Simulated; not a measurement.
# Ni2MnSb, PBE: a self-consistent calculation at fixed positions

Program: an electronic-structure code (development build), plane waves with its own PAW datasets. The cell is strained, with displaced atoms. It was generated, and needn't be a real material.

## Input

Lengths are in Å, energies in eV and positions fractional. Keys for the starting density, mixing and convergence are left out.

```yaml
crystal:
  lattice:
    - [0.099326, 2.991775, 3.029241]
    - [3.050906, 0.080349, 3.048218]
    - [3.061054, 3.0209, 0.070201]
  atoms:
    - { symbol: Ni, position: [0.364762, 0.1162, 0.28941], spin: 2, spin_axis: [1.0, 0.0, 0.0] }
    - { symbol: Ni, position: [0.719195, 0.751491, 0.777565], spin: 2, spin_axis: [1.0, 0.0, 0.0] }
    - { symbol: Mn, position: [0.994864, 0.018601, 0.062932], spin: 4.5, spin_axis: [1.0, 0.0, 0.0] }
    - { symbol: Sb, position: [0.501014, 0.476896, 0.446436] }
kpoints:
  mp_grid: { grid: [5, 5, 5], shift: [0.0, 0.5, 0.0] }
magnetization:
  noncollinear: true
  spin_orbit: false
  spin_spiral: { q: [0.0, 0.0, 0.0] }
scf:
  occupations: { method: fermi_dirac }
hamiltonian:
  pseudopotentials: { kind: paw }
  xc: pbe
basis:
  ecutwfc: 420
```

## Result

- Free energy: -22061.4662 eV per cell, -5515.3666 eV per atom (its zero depends on the PAW datasets)
- Energy extrapolated to zero smearing: -22061.4272 eV per cell
- Valence electrons: 66
- k-points at the start of the run: 63
- Spin: spinor wavefunctions

Electrons near each atom are the smooth valence density's integral over a sphere (radii in Å: Ni 1.38, Mn 1.40, Sb 1.40). The spheres may overlap, only waves up to 11 Å⁻¹ are summed, and the values aren't ionic charges. The spin moments are the program's own, under a smooth weight round each atom that overlaps its neighbours', so an atom can show some of a neighbour's spin and they needn't add up to the total. Each is in the spiral's frame at its atom.

| Atom | Electrons | Spin moment (x, y, z), μB |
|---|---|---|
| Ni 1 | 18.27 | 0.29, 0.00, 0.00 |
| Ni 2 | 18.16 | 0.29, 0.00, 0.00 |
| Mn 3 | 14.79 | 3.06, 0.00, 0.00 |
| Sb 4 | 13.66 | 0.01, 0.00, 0.00 |

Long-wave Fourier components of the smooth valence density, as the integral over the cell of the density times exp(-iG·r), in electrons:

| h k l | d, Å | Re | Im |
|---|---|---|---|
| 1 1 1 | 3.551 | 3.22 | -10.0 |
| 0 0 1 | 3.442 | 0.02 | -7.38 |
| 0 1 0 | 3.425 | 12.4 | 2.11 |
| 1 0 0 | 3.398 | -10.9 | 3.77 |
| 0 1 1 | 3.004 | -7.84 | -6.21 |
| 1 1 0 | 3.002 | -7.83 | -3.81 |
| 1 0 1 | 2.964 | -3.26 | 10.1 |
| 1 2 1 | 2.155 | 31.4 | 6.43 |
| 1 1 2 | 2.149 | 30.7 | -7.48 |
| 2 1 1 | 2.127 | 30.8 | -6.65 |
| 1 0 -1 | 2.093 | 32.7 | 0.12 |
| 0 1 -1 | 2.092 | 29.3 | 12.4 |
| 1 -1 0 | 2.073 | 24.3 | -8.35 |
| 1 2 2 | 1.845 | 6.83 | -9.23 |

This state isn't known to be the ground state.
